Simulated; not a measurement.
# O8Ni4Na4, PBE: a self-consistent calculation at fixed positions

Program: an electronic-structure code (development build), plane waves with its own PAW datasets. The cell is disordered. It was generated, and needn't be a real material.

## Input

Lengths are in Å, energies in eV and positions fractional. Keys for the starting density, mixing and convergence are left out.

```yaml
crystal:
  lattice:
    - [5.221659, 0.356129, 0.537321]
    - [-0.536392, 5.675934, 0.168753]
    - [-0.278725, 0.51043, 5.713802]
  atoms:
    - { symbol: O, position: [0.006193, 0.800591, 0.651649] }
    - { symbol: O, position: [0.43753, 0.521144, 0.319804] }
    - { symbol: O, position: [0.753469, 0.21457, 0.236068] }
    - { symbol: O, position: [0.618863, 0.613951, 0.504416] }
    - { symbol: O, position: [0.048625, 0.599382, 0.481546] }
    - { symbol: O, position: [0.332262, 0.598309, 0.690102] }
    - { symbol: O, position: [0.64758, 0.791022, 0.804874] }
    - { symbol: O, position: [0.557175, 0.885417, 0.048174] }
    - { symbol: Ni, position: [0.64101, 0.445528, 0.815253] }
    - { symbol: Ni, position: [0.231932, 0.794362, 0.93677] }
    - { symbol: Ni, position: [0.888581, 0.036716, 0.988122] }
    - { symbol: Ni, position: [0.484095, 0.094577, 0.72429] }
    - { symbol: Na, position: [0.830986, 0.602634, 0.163938] }
    - { symbol: Na, position: [0.958741, 0.218108, 0.560847] }
    - { symbol: Na, position: [0.337217, 0.884987, 0.386172] }
    - { symbol: Na, position: [0.246925, 0.305443, 0.087336] }
kpoints:
  mp_grid: { grid: [4, 3, 3], shift: [0.0, 0.5, 0.5] }
magnetization:
  spin_polarized: false
scf:
  occupations: { method: fermi_dirac }
  lower_state_search: "off"
hamiltonian:
  pseudopotentials: { kind: paw }
  xc: pbe
basis:
  ecutwfc: 420
```

## Result

- Free energy: -33818.7613 eV per cell, -2113.6726 eV per atom (its zero depends on the PAW datasets)
- Energy extrapolated to zero smearing: -33818.5614 eV per cell
- Valence electrons: 156
- k-points at the start of the run: 19
- Spin: not polarised

Electrons near each atom are the smooth valence density's integral over a sphere (radii in Å: O 0.95, Ni 1.38, Na 1.40). The spheres may overlap, only waves up to 11 Å⁻¹ are summed, and the values aren't ionic charges.

| Atom | Electrons |
|---|---|
| O 1 | 5.50 |
| O 2 | 5.50 |
| O 3 | 5.49 |
| O 4 | 5.51 |
| O 5 | 5.47 |
| O 6 | 5.51 |
| O 7 | 5.58 |
| O 8 | 5.64 |
| Ni 9 | 17.93 |
| Ni 10 | 18.01 |
| Ni 11 | 17.87 |
| Ni 12 | 17.67 |
| Na 13 | 8.88 |
| Na 14 | 8.65 |
| Na 15 | 8.80 |
| Na 16 | 8.53 |

Long-wave Fourier components of the smooth valence density, as its integral over the cell times exp(-iG·r), in electrons:

| h k l | d, Å | Re | Im |
|---|---|---|---|
| 0 0 1 | 5.689 | 22.0 | 27.5 |
| 0 1 0 | 5.658 | 7.07 | 11.4 |
| 1 0 0 | 5.250 | -13.8 | 6.34 |
| 0 1 1 | 4.286 | 14.8 | 9.59 |
| 1 0 1 | 3.985 | 0.33 | -11.4 |
| 1 -1 0 | 3.908 | -9.93 | -6.64 |
| 1 1 0 | 3.791 | 23.1 | -6.02 |
| 0 1 -1 | 3.784 | 14.7 | -3.94 |
| 1 0 -1 | 3.743 | 6.39 | 20.6 |
| 1 1 1 | 3.360 | 8.12 | 15.1 |
| 1 -1 -1 | 3.282 | -6.63 | 7.91 |
| 1 -1 1 | 3.164 | 21.4 | -2.72 |
| 1 1 -1 | 2.983 | 16.3 | -1.69 |
| 0 0 2 | 2.844 | 3.16 | 4.01 |

This state isn't known to be the ground state.
